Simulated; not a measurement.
# Tm2B2O7, r2SCAN +U: a self-consistent calculation at fixed positions

Program: an electronic-structure code (development build), plane waves with its own PAW datasets. The cell is a known structure type with other elements put in, at an estimated volume. It was generated, and needn't be a real material.

## Input

Lengths are in Å, energies in eV and positions fractional. Keys for the starting density, mixing and convergence are left out.

```yaml
crystal:
  lattice:
    - [3.299559, 4.308559, 0.0]
    - [3.299559, -4.308559, 0.0]
    - [0.927137, 0.0, -4.445699]
  atoms:
    - { symbol: Tm, position: [0.69345, 0.30655, 0.5] }
    - { symbol: Tm, position: [0.30655, 0.69345, 0.5] }
    - { symbol: B, position: [0.2186, 0.2186, 0.087] }
    - { symbol: B, position: [0.7814, 0.7814, 0.913] }
    - { symbol: O, position: [0.3804, 0.3804, 0.787] }
    - { symbol: O, position: [0.6196, 0.6196, 0.213] }
    - { symbol: O, position: [0.0, 0.0, 0.0] }
    - { symbol: O, position: [0.3862, 0.0852, 0.2787] }
    - { symbol: O, position: [0.9148, 0.6138, 0.7213] }
    - { symbol: O, position: [0.6138, 0.9148, 0.7213] }
    - { symbol: O, position: [0.0852, 0.3862, 0.2787] }
kpoints:
  mp_grid: { grid: [4, 4, 4], shift: [0.0, 0.0, 0.0] }
magnetization:
  spin_polarized: false
scf:
  occupations: { method: fermi_dirac }
hamiltonian:
  pseudopotentials: { kind: paw }
  xc: r2scan
  hubbard:
    projectors: all-electron-ortho-atomic
    sites: [{ species: Tm, l: f, u_eff: 5.75 }]
basis:
  ecutwfc: 500
```

## Result

- Free energy: -30142.6741 eV per cell, -2740.2431 eV per atom (its zero depends on the PAW datasets)
- Energy extrapolated to zero smearing: -30142.5164 eV per cell
- Valence electrons: 94
- k-points at the start of the run: 24
- Spin: not polarised

Electrons near each atom are the smooth valence density's integral over a sphere (radii in Å: Tm 1.40, B 1.15, O 0.95). The spheres may overlap, only waves up to 11 Å⁻¹ are summed, and the values aren't ionic charges.

| Atom | Electrons |
|---|---|
| Tm 1 | 21.08 |
| Tm 2 | 21.08 |
| B 3 | 3.88 |
| B 4 | 3.88 |
| O 5 | 5.78 |
| O 6 | 5.78 |
| O 7 | 5.70 |
| O 8 | 5.78 |
| O 9 | 5.78 |
| O 10 | 5.78 |
| O 11 | 5.78 |

Eigenvalues of the Hubbard occupation matrices (for one spin):

- Tm 1 4f: 0.04 0.99 0.99 1.00 1.00 1.00 1.00
- Tm 2 4f: 0.04 0.99 0.99 1.00 1.00 1.00 1.00

Long-wave Fourier components of the smooth valence density, as its integral over the cell times exp(-iG·r), in electrons:

| h k l | d, Å | Re | Im |
|---|---|---|---|
| 1 0 0 | 5.169 | -14.2 | 0.00 |
| 0 1 0 | 5.169 | -14.2 | 0.00 |
| 0 0 1 | 4.446 | -30.3 | 0.00 |
| 1 -1 0 | 4.309 | -15.3 | 0.00 |
| 0 1 1 | 3.681 | 9.26 | 0.00 |
| 1 0 1 | 3.681 | 9.26 | 0.00 |
| 1 1 0 | 3.230 | 16.9 | 0.00 |
| 1 0 -1 | 3.127 | 20.0 | 0.00 |
| 0 1 -1 | 3.127 | 20.0 | 0.00 |
| 1 -1 1 | 3.094 | 33.7 | 0.00 |
| 1 -1 -1 | 3.094 | 33.7 | 0.00 |
| 1 1 1 | 2.911 | -36.8 | 0.00 |
| 2 -1 0 | 2.625 | 22.2 | 0.00 |
| 1 -2 0 | 2.625 | 22.2 | 0.00 |

This state isn't known to be the ground state.
